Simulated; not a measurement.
# S8Cu4La4, r2SCAN: a self-consistent calculation at fixed positions

Program: an electronic-structure code (development build), plane waves with its own PAW datasets. The cell is strained, with displaced atoms. It was generated, and needn't be a real material.

## Input

Lengths are in Å, energies in eV and positions fractional. Keys for the starting density, mixing and convergence are left out.

```yaml
crystal:
  lattice:
    - [4.261243, -0.035796, 5.436972]
    - [0.031982, 7.528194, -0.076995]
    - [-4.631809, -0.074433, 5.368154]
  atoms:
    - { symbol: S, position: [0.640745, 0.215831, 0.946819] }
    - { symbol: S, position: [0.411818, 0.726322, 0.50444] }
    - { symbol: S, position: [0.396424, 0.782543, 0.996325] }
    - { symbol: S, position: [0.550699, 0.287767, 0.497865] }
    - { symbol: S, position: [0.091182, 0.379277, 0.223148] }
    - { symbol: S, position: [0.91388, 0.867142, 0.264612] }
    - { symbol: S, position: [0.906216, 0.628239, 0.765228] }
    - { symbol: S, position: [0.099789, 0.114976, 0.7314] }
    - { symbol: Cu, position: [0.931291, 0.143389, 0.07768] }
    - { symbol: Cu, position: [0.092337, 0.637265, 0.449831] }
    - { symbol: Cu, position: [0.081573, 0.864691, 0.936499] }
    - { symbol: Cu, position: [0.911134, 0.347533, 0.598157] }
    - { symbol: La, position: [0.325981, 0.027078, 0.276019] }
    - { symbol: La, position: [0.714401, 0.549307, 0.185477] }
    - { symbol: La, position: [0.679897, 0.948101, 0.708904] }
    - { symbol: La, position: [0.272177, 0.434566, 0.829145] }
kpoints:
  mp_grid: { grid: [3, 3, 3], shift: [0.0, 0.0, 0.5] }
magnetization:
  spin_polarized: false
scf:
  occupations: { method: gaussian, width: 0.0871 }
  lower_state_search: "off"
hamiltonian:
  pseudopotentials: { kind: paw }
  xc: r2scan
basis:
  ecutwfc: 500
```

## Result

- Free energy: -58855.0271 eV per cell, -3678.4392 eV per atom (its zero depends on the PAW datasets)
- Energy extrapolated to zero smearing: -58855.0271 eV per cell
- Valence electrons: 168
- k-points at the start of the run: 14
- Spin: not polarised

Electrons near each atom are the smooth valence density's integral over a sphere (radii in Å: S 1.32, Cu 1.40, La 1.40). The spheres may overlap, only waves up to 11 Å⁻¹ are summed, and the values aren't ionic charges.

| Atom | Electrons |
|---|---|
| S 1 | 5.44 |
| S 2 | 5.37 |
| S 3 | 5.48 |
| S 4 | 5.31 |
| S 5 | 5.40 |
| S 6 | 5.39 |
| S 7 | 5.43 |
| S 8 | 5.40 |
| Cu 9 | 18.51 |
| Cu 10 | 18.45 |
| Cu 11 | 18.57 |
| Cu 12 | 18.30 |
| La 13 | 8.11 |
| La 14 | 8.08 |
| La 15 | 8.16 |
| La 16 | 8.11 |

Long-wave Fourier components of the smooth valence density, as its integral over the cell times exp(-iG·r), in electrons:

| h k l | d, Å | Re | Im |
|---|---|---|---|
| 0 1 0 | 7.527 | 1.80 | -0.45 |
| 0 0 1 | 6.956 | 4.53 | 4.83 |
| 1 0 0 | 6.778 | 51.6 | -2.16 |
| 1 0 1 | 5.403 | 2.10 | 2.37 |
| 0 1 -1 | 5.159 | 28.5 | 0.08 |
| 0 1 1 | 5.060 | 34.9 | -3.73 |
| 1 -1 0 | 5.054 | -23.0 | 1.66 |
| 1 1 0 | 5.020 | 19.5 | -2.94 |
| 1 0 -1 | 4.445 | 6.52 | -1.62 |
| 1 -1 1 | 4.432 | 25.1 | -4.27 |
| 1 1 1 | 4.348 | 22.8 | -5.84 |
| 1 1 -1 | 3.841 | 32.4 | -3.22 |
| 1 -1 -1 | 3.814 | 35.3 | 3.82 |
| 0 2 0 | 3.763 | -9.30 | 2.48 |

This state isn't known to be the ground state.
